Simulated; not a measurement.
# CsBiF3, a composed functional: a self-consistent calculation at fixed positions

Program: an electronic-structure code (development build), plane waves with its own PAW datasets. The cell is a known structure type with other elements put in, at an estimated volume. It was generated, and needn't be a real material.

## Input

Lengths are in Å, energies in eV and positions fractional. Keys for the starting density, mixing and convergence are left out.

```yaml
crystal:
  lattice:
    - [4.702544, 0.0, 0.0]
    - [0.0, 4.702544, 0.0]
    - [0.0, 0.0, 4.702544]
  atoms:
    - { symbol: Cs, position: [0.0, 0.0, 0.0] }
    - { symbol: Bi, position: [0.5, 0.5, 0.5] }
    - { symbol: F, position: [0.0, 0.5, 0.5] }
    - { symbol: F, position: [0.5, 0.0, 0.5] }
    - { symbol: F, position: [0.5, 0.5, 0.0] }
kpoints:
  mp_grid: { grid: [4, 4, 4], shift: [0.0, 0.0, 0.0] }
magnetization:
  spin_polarized: false
scf:
  occupations: { method: fermi_dirac }
  lower_state_search: "off"
hamiltonian:
  pseudopotentials: { kind: paw }
  xc:
    exchange: { pbe: { weight: 1.0, kappa: 0.879, mu: 0.2511 } }
    correlation: { pbe: { weight: 1.0, beta: 0.0637 } }
basis:
  ecutwfc: 420
```

## Result

- Free energy: -20597.6661 eV per cell, -4119.5332 eV per atom (its zero depends on the PAW datasets)
- Energy extrapolated to zero smearing: -20597.6343 eV per cell
- Valence electrons: 45
- k-points at the start of the run: 10
- Spin: not polarised

Electrons near each atom are the smooth valence density's integral over a sphere (radii in Å: Cs 1.40, Bi 1.40, F 0.96). The spheres may overlap, only waves up to 11 Å⁻¹ are summed, and the values aren't ionic charges.

| Atom | Electrons |
|---|---|
| Cs 1 | 6.70 |
| Bi 2 | 12.67 |
| F 3 | 6.68 |
| F 4 | 6.68 |
| F 5 | 6.68 |

Long-wave Fourier components of the smooth valence density, as its integral over the cell times exp(-iG·r), in electrons:

| h k l | d, Å | Re | Im |
|---|---|---|---|
| 0 0 1 | 4.702 | -12.0 | 0.00 |
| 0 1 0 | 4.702 | -12.0 | 0.00 |
| 1 0 0 | 4.702 | -12.0 | 0.00 |
| 0 1 1 | 3.325 | 6.50 | 0.00 |
| 0 1 -1 | 3.325 | 6.50 | 0.00 |
| 1 0 1 | 3.325 | 6.50 | 0.00 |
| 1 0 -1 | 3.325 | 6.50 | 0.00 |
| 1 1 0 | 3.325 | 6.50 | 0.00 |
| 1 -1 0 | 3.325 | 6.50 | 0.00 |
| 1 1 1 | 2.715 | 10.9 | 0.00 |
| 1 1 -1 | 2.715 | 10.9 | 0.00 |
| 1 -1 1 | 2.715 | 10.9 | 0.00 |
| 1 -1 -1 | 2.715 | 10.9 | 0.00 |
| 0 0 2 | 2.351 | 21.3 | 0.00 |

This state isn't known to be the ground state.
